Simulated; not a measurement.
# Ce4Se8Cu4, r2SCAN: a self-consistent calculation at fixed positions

Program: an electronic-structure code (development build), plane waves with its own PAW datasets. The cell is a known structure type with other elements put in, at an estimated volume. It was generated, and needn't be a real material.

## Input

Lengths are in Å, energies in eV and positions fractional. Keys for the starting density, mixing and convergence are left out.

```yaml
crystal:
  lattice:
    - [6.904135, 0.0, 0.0]
    - [0.0, 7.617304, 0.0]
    - [-1.093641, 0.0, 7.145328]
  atoms:
    - { symbol: Ce, position: [0.80782, 0.05306, 0.19776] }
    - { symbol: Ce, position: [0.19218, 0.55306, 0.30224] }
    - { symbol: Ce, position: [0.19218, 0.94694, 0.80224] }
    - { symbol: Ce, position: [0.80782, 0.44694, 0.69776] }
    - { symbol: Se, position: [0.4113, 0.616, 0.7197] }
    - { symbol: Se, position: [0.5887, 0.116, 0.7803] }
    - { symbol: Se, position: [0.5887, 0.384, 0.2803] }
    - { symbol: Se, position: [0.4113, 0.884, 0.2197] }
    - { symbol: Cu, position: [0.41293, 0.15529, 0.43545] }
    - { symbol: Cu, position: [0.58707, 0.65529, 0.06455] }
    - { symbol: Cu, position: [0.58707, 0.84471, 0.56455] }
    - { symbol: Cu, position: [0.41293, 0.34471, 0.93545] }
    - { symbol: Se, position: [0.0856, 0.228, 0.5014] }
    - { symbol: Se, position: [0.9144, 0.728, 0.9986] }
    - { symbol: Se, position: [0.9144, 0.772, 0.4986] }
    - { symbol: Se, position: [0.0856, 0.272, 0.0014] }
kpoints:
  mp_grid: { grid: [3, 3, 3], shift: [0.5, 0.5, 0.0] }
magnetization:
  spin_polarized: false
scf:
  occupations: { method: gaussian, width: 0.0248 }
  lower_state_search: standard
hamiltonian:
  pseudopotentials: { kind: paw }
  xc: r2scan
basis:
  ecutwfc: 500
```

## Result

- Free energy: -96729.7144 eV per cell, -6045.6072 eV per atom (its zero depends on the PAW datasets)
- Energy extrapolated to zero smearing: -96729.6994 eV per cell
- Valence electrons: 252
- k-points at the start of the run: 10
- Spin: not polarised

Electrons near each atom are the smooth valence density's integral over a sphere (radii in Å: Ce 1.40, Se 1.40, Cu 1.40). The spheres may overlap, only waves up to 11 Å⁻¹ are summed, and the values aren't ionic charges.

| Atom | Electrons |
|---|---|
| Ce 1 | 9.25 |
| Ce 2 | 9.25 |
| Ce 3 | 9.25 |
| Ce 4 | 9.25 |
| Se 5 | 15.16 |
| Se 6 | 15.16 |
| Se 7 | 15.16 |
| Se 8 | 15.16 |
| Cu 9 | 18.46 |
| Cu 10 | 18.46 |
| Cu 11 | 18.46 |
| Cu 12 | 18.46 |
| Se 13 | 15.20 |
| Se 14 | 15.20 |
| Se 15 | 15.20 |
| Se 16 | 15.20 |

Long-wave Fourier components of the smooth valence density, as its integral over the cell times exp(-iG·r), in electrons:

| h k l | d, Å | Re | Im |
|---|---|---|---|
| 1 0 0 | 6.825 | -46.9 | 0.00 |
| 0 1 1 | 5.211 | -25.1 | 0.00 |
| 0 1 -1 | 5.211 | -25.1 | 0.00 |
| 1 1 0 | 5.083 | -28.2 | 0.00 |
| 1 -1 0 | 5.083 | 28.2 | 0.00 |
| 1 1 -1 | 4.382 | 23.5 | 0.00 |
| 1 -1 -1 | 4.382 | 23.5 | 0.00 |
| 1 1 1 | 3.938 | 13.9 | 0.00 |
| 1 -1 1 | 3.938 | 13.9 | 0.00 |
| 0 2 0 | 3.809 | -46.5 | 0.00 |
| 0 0 2 | 3.573 | 28.0 | 0.00 |
| 2 0 0 | 3.412 | 55.0 | 0.00 |
| 1 0 -2 | 3.382 | 9.55 | 0.00 |
| 0 2 1 | 3.361 | 10.7 | 0.00 |

This state isn't known to be the ground state.
